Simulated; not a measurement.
# Si2Cu2Lu2, PBE: a self-consistent calculation at fixed positions

Program: an electronic-structure code (development build), plane waves with its own PAW datasets. The cell is strained, with displaced atoms. It was generated, and needn't be a real material.

## Input

Lengths are in Å, energies in eV and positions fractional. Keys for the starting density, mixing and convergence are left out.

```yaml
crystal:
  lattice:
    - [2.145433, 3.637265, 0.001822]
    - [-1.834224, 3.457587, -0.078437]
    - [0.13681, -0.075401, 6.736148]
  atoms:
    - { symbol: Si, position: [0.327239, 0.350233, 0.741228] }
    - { symbol: Si, position: [0.656638, 0.687538, 0.257683] }
    - { symbol: Cu, position: [0.32832, 0.354878, 0.246638] }
    - { symbol: Cu, position: [0.663687, 0.700609, 0.749427] }
    - { symbol: Lu, position: [0.015924, 0.986572, 0.996332] }
    - { symbol: Lu, position: [0.973909, 0.019976, 0.50197] }
kpoints:
  mp_grid: { grid: [5, 5, 3], shift: [0.0, 0.0, 0.0] }
magnetization:
  spin_polarized: false
scf:
  occupations: { method: fermi_dirac, width: 0.0353 }
  lower_state_search: "off"
hamiltonian:
  pseudopotentials: { kind: paw }
  xc: pbe
basis:
  ecutwfc: 420
```

## Result

- Free energy: -43989.7175 eV per cell, -7331.6196 eV per atom (its zero depends on the PAW datasets)
- Energy extrapolated to zero smearing: -43989.7145 eV per cell
- Valence electrons: 96
- k-points at the start of the run: 38
- Spin: not polarised

Electrons near each atom are the smooth valence density's integral over a sphere (radii in Å: Si 1.40, Cu 1.40, Lu 1.40). The spheres may overlap, only waves up to 11 Å⁻¹ are summed, and the values aren't ionic charges.

| Atom | Electrons |
|---|---|
| Si 1 | 3.79 |
| Si 2 | 3.70 |
| Cu 3 | 19.01 |
| Cu 4 | 19.04 |
| Lu 5 | 23.02 |
| Lu 6 | 23.10 |

Long-wave Fourier components of the smooth valence density, as the integral over the cell of the density times exp(-iG·r), in electrons:

| h k l | d, Å | Re | Im |
|---|---|---|---|
| 0 0 1 | 6.731 | -0.03 | 0.81 |
| 1 0 0 | 3.599 | 20.3 | 0.72 |
| 1 1 0 | 3.536 | 19.3 | 3.06 |
| 0 0 2 | 3.365 | 3.08 | -0.38 |
| 0 1 0 | 3.334 | 20.9 | 1.90 |
| 1 0 1 | 3.208 | -23.6 | -4.94 |
| 1 1 -1 | 3.163 | -22.6 | 2.32 |
| 1 0 -1 | 3.141 | 23.7 | -5.05 |
| 1 1 1 | 3.099 | 22.5 | -3.58 |
| 0 1 -1 | 3.045 | 23.5 | -1.54 |
| 0 1 1 | 2.933 | -23.4 | 8.08 |
| 1 0 2 | 2.490 | 43.2 | 1.96 |
| 1 1 -2 | 2.468 | 44.0 | -2.41 |
| 1 0 -2 | 2.427 | 43.1 | 0.65 |

This state isn't known to be the ground state.
